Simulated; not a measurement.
# La3In, a composed functional: a self-consistent calculation at fixed positions

Program: an electronic-structure code (development build), plane waves with its own PAW datasets. The cell is a known structure type with other elements put in, at an estimated volume, with no exact symmetry. It was generated, and needn't be a real material.

## Input

Lengths are in Å, energies in eV and positions fractional. Keys for the starting density, mixing and convergence are left out.

```yaml
crystal:
  lattice:
    - [4.99650049, 0.04886067, 0.00016264]
    - [0.04886067, 4.98867802, -0.02277817]
    - [0.00016264, -0.02277817, 4.93917573]
  atoms:
    - { symbol: La, position: [0.963531, 0.489332, 0.53497] }
    - { symbol: La, position: [0.481238, 0.98159, 0.490577] }
    - { symbol: La, position: [0.483001, 0.462442, 0.971124] }
    - { symbol: In, position: [0.015746, 0.984528, 0.042565] }
kpoints:
  mp_grid: { grid: [4, 4, 4], shift: [0.5, 0.0, 0.0] }
magnetization:
  spin_polarized: false
scf:
  occupations: { method: fermi_dirac }
  lower_state_search: "off"
hamiltonian:
  pseudopotentials: { kind: paw }
  xc: { exchange: rpbe, correlation: lyp }
basis:
  ecutwfc: 420
```

## Result

- Free energy: -24365.8176 eV per cell, -6091.4544 eV per atom (its zero depends on the PAW datasets)
- Energy extrapolated to zero smearing: -24365.7334 eV per cell
- Valence electrons: 46
- k-points at the start of the run: 32
- Spin: not polarised

Electrons near each atom are the smooth valence density's integral over a sphere (radii in Å: La 1.40, In 1.40). The spheres may overlap, only waves up to 11 Å⁻¹ are summed, and the values aren't ionic charges.

| Atom | Electrons |
|---|---|
| La 1 | 8.38 |
| La 2 | 8.37 |
| La 3 | 8.39 |
| In 4 | 11.58 |

Long-wave Fourier components of the smooth valence density, as its integral over the cell times exp(-iG·r), in electrons:

| h k l | d, Å | Re | Im |
|---|---|---|---|
| 1 0 0 | 4.996 | 2.98 | -1.03 |
| 0 1 0 | 4.988 | 3.28 | -0.35 |
| 0 0 1 | 4.939 | 2.85 | -0.28 |
| 1 1 0 | 3.565 | 3.65 | -0.99 |
| 0 1 -1 | 3.526 | 2.83 | 3.99 |
| 1 0 1 | 3.513 | 3.14 | -3.71 |
| 1 0 -1 | 3.512 | 3.98 | -0.06 |
| 1 -1 0 | 3.496 | 3.47 | -3.16 |
| 0 1 1 | 3.494 | 3.94 | -5.15 |
| 1 1 -1 | 2.899 | 17.7 | 5.01 |
| 1 1 1 | 2.882 | 17.4 | 1.27 |
| 1 -1 1 | 2.862 | 17.4 | -3.01 |
| 1 -1 -1 | 2.845 | 17.5 | 0.54 |
| 2 0 0 | 2.498 | 14.0 | 1.20 |

This state isn't known to be the ground state.
